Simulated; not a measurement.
# P2Y2, revPBE: a self-consistent calculation at fixed positions

Program: an electronic-structure code (development build), plane waves with its own PAW datasets. The cell is strained, with displaced atoms. It was generated, and needn't be a real material.

## Input

Lengths are in Å, energies in eV and positions fractional. Keys for the starting density, mixing and convergence are left out.

```yaml
crystal:
  lattice:
    - [-2.744876, -0.013152, 2.772082]
    - [2.738861, 0.193196, 2.766067]
    - [0.206348, 5.78562, 0.180044]
  atoms:
    - { symbol: P, position: [0.982507, 0.010438, 0.009625] }
    - { symbol: P, position: [0.498181, 0.489742, 0.503884] }
    - { symbol: "Y", position: [0.02501, 0.991455, 0.471943] }
    - { symbol: "Y", position: [0.494883, 0.512674, 0.984941] }
kpoints:
  mp_grid: { grid: [5, 5, 3], shift: [0.5, 0.5, 0.0] }
magnetization:
  spin_polarized: false
scf:
  occupations: { method: fermi_dirac }
  lower_state_search: "off"
hamiltonian:
  pseudopotentials: { kind: paw }
  xc: revpbe
basis:
  ecutwfc: 420
```

## Result

- Free energy: -9229.2235 eV per cell, -2307.3059 eV per atom (its zero depends on the PAW datasets)
- Energy extrapolated to zero smearing: -9229.2167 eV per cell
- Valence electrons: 32
- k-points at the start of the run: 38
- Spin: not polarised

Electrons near each atom are the smooth valence density's integral over a sphere (radii in Å: P 1.39, Y 1.40). The spheres may overlap, only waves up to 11 Å⁻¹ are summed, and the values aren't ionic charges.

| Atom | Electrons |
|---|---|
| P 1 | 4.70 |
| P 2 | 4.68 |
| Y 3 | 8.96 |
| Y 4 | 8.93 |

Long-wave Fourier components of the smooth valence density, as its integral over the cell times exp(-iG·r), in electrons:

| h k l | d, Å | Re | Im |
|---|---|---|---|
| 0 0 1 | 5.765 | 0.08 | -0.86 |
| 1 0 0 | 3.901 | -0.09 | -1.01 |
| 0 1 0 | 3.879 | 0.01 | 0.53 |
| 0 1 1 | 3.373 | -7.03 | -1.67 |
| 1 0 -1 | 3.242 | -6.77 | 2.72 |
| 1 0 1 | 3.220 | -6.99 | -0.75 |
| 0 1 -1 | 3.083 | -6.80 | 1.79 |
| 0 0 2 | 2.882 | 13.1 | 2.35 |
| 1 1 0 | 2.765 | 12.5 | -0.51 |
| 1 -1 0 | 2.736 | 12.1 | -0.25 |
| 1 1 1 | 2.557 | 0.01 | -0.21 |
| 1 -1 -1 | 2.545 | 0.28 | 1.97 |
| 1 1 -1 | 2.433 | 0.12 | 0.55 |
| 0 1 2 | 2.429 | -0.32 | 0.94 |

This state isn't known to be the ground state.
